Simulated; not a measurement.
# Se8Al4C4, r2SCAN: a self-consistent calculation at fixed positions

Program: an electronic-structure code (development build), plane waves with its own PAW datasets. The cell is a known structure type with other elements put in, then strained and with its atoms displaced. It was generated, and needn't be a real material.

## Input

Lengths are in Å, energies in eV and positions fractional. Keys for the starting density, mixing and convergence are left out.

```yaml
crystal:
  lattice:
    - [6.706925, 0.129858, -0.18815]
    - [0.157323, 8.167891, 0.125405]
    - [-0.179899, 0.098973, 6.426919]
  atoms:
    - { symbol: Se, position: [0.074534, 0.120718, 0.620969] }
    - { symbol: Se, position: [0.946186, 0.896913, 0.136092] }
    - { symbol: Se, position: [0.437791, 0.614111, 0.132421] }
    - { symbol: Se, position: [0.565309, 0.392278, 0.639299] }
    - { symbol: Se, position: [0.401967, 0.139591, 0.114138] }
    - { symbol: Se, position: [0.602446, 0.864938, 0.618447] }
    - { symbol: Se, position: [0.098419, 0.630077, 0.612744] }
    - { symbol: Se, position: [0.891564, 0.357445, 0.116693] }
    - { symbol: Al, position: [0.061424, 0.123383, 0.016583] }
    - { symbol: Al, position: [0.915256, 0.869461, 0.508671] }
    - { symbol: Al, position: [0.404477, 0.634858, 0.491495] }
    - { symbol: Al, position: [0.577602, 0.381381, 0.00246] }
    - { symbol: C, position: [0.081417, 0.618173, 0.012485] }
    - { symbol: C, position: [0.919455, 0.380228, 0.50981] }
    - { symbol: C, position: [0.401146, 0.128481, 0.518332] }
    - { symbol: C, position: [0.581022, 0.872223, 0.009357] }
kpoints:
  mp_grid: { grid: [3, 3, 3], shift: [0.5, 0.0, 0.0] }
magnetization:
  spin_polarized: false
scf:
  occupations: { method: fermi_dirac }
  lower_state_search: "off"
hamiltonian:
  pseudopotentials: { kind: paw }
  xc: r2scan
basis:
  ecutwfc: 500
```

## Result

- Free energy: -46976.6414 eV per cell, -2936.0401 eV per atom (its zero depends on the PAW datasets)
- Energy extrapolated to zero smearing: -46976.4270 eV per cell
- Valence electrons: 156
- k-points at the start of the run: 14
- Spin: not polarised

Electrons near each atom are the smooth valence density's integral over a sphere (radii in Å: Se 1.40, Al 1.40, C 1.06). The spheres may overlap, only waves up to 11 Å⁻¹ are summed, and the values aren't ionic charges.

| Atom | Electrons |
|---|---|
| Se 1 | 15.01 |
| Se 2 | 15.18 |
| Se 3 | 15.15 |
| Se 4 | 15.10 |
| Se 5 | 15.05 |
| Se 6 | 15.09 |
| Se 7 | 15.16 |
| Se 8 | 15.22 |
| Al 9 | 2.50 |
| Al 10 | 2.36 |
| Al 11 | 2.40 |
| Al 12 | 2.55 |
| C 13 | 3.03 |
| C 14 | 3.07 |
| C 15 | 3.06 |
| C 16 | 3.04 |

Long-wave Fourier components of the smooth valence density, as its integral over the cell times exp(-iG·r), in electrons:

| h k l | d, Å | Re | Im |
|---|---|---|---|
| 0 1 0 | 8.160 | -0.60 | -1.68 |
| 1 0 0 | 6.695 | -0.08 | -0.69 |
| 0 0 1 | 6.417 | -0.44 | -0.65 |
| 1 1 0 | 5.280 | 5.85 | -1.82 |
| 0 1 1 | 5.125 | -0.52 | -4.63 |
| 1 -1 0 | 5.077 | 5.79 | 0.18 |
| 0 1 -1 | 4.966 | 1.56 | -0.83 |
| 1 0 -1 | 4.770 | -1.67 | 3.13 |
| 1 0 1 | 4.506 | -2.10 | -0.42 |
| 1 1 -1 | 4.126 | 5.29 | 2.19 |
| 1 -1 -1 | 4.110 | 0.52 | -2.21 |
| 0 2 0 | 4.080 | 1.25 | -0.74 |
| 1 1 1 | 4.030 | 1.24 | -5.00 |
| 1 -1 1 | 3.865 | -2.00 | -2.60 |

This state isn't known to be the ground state.
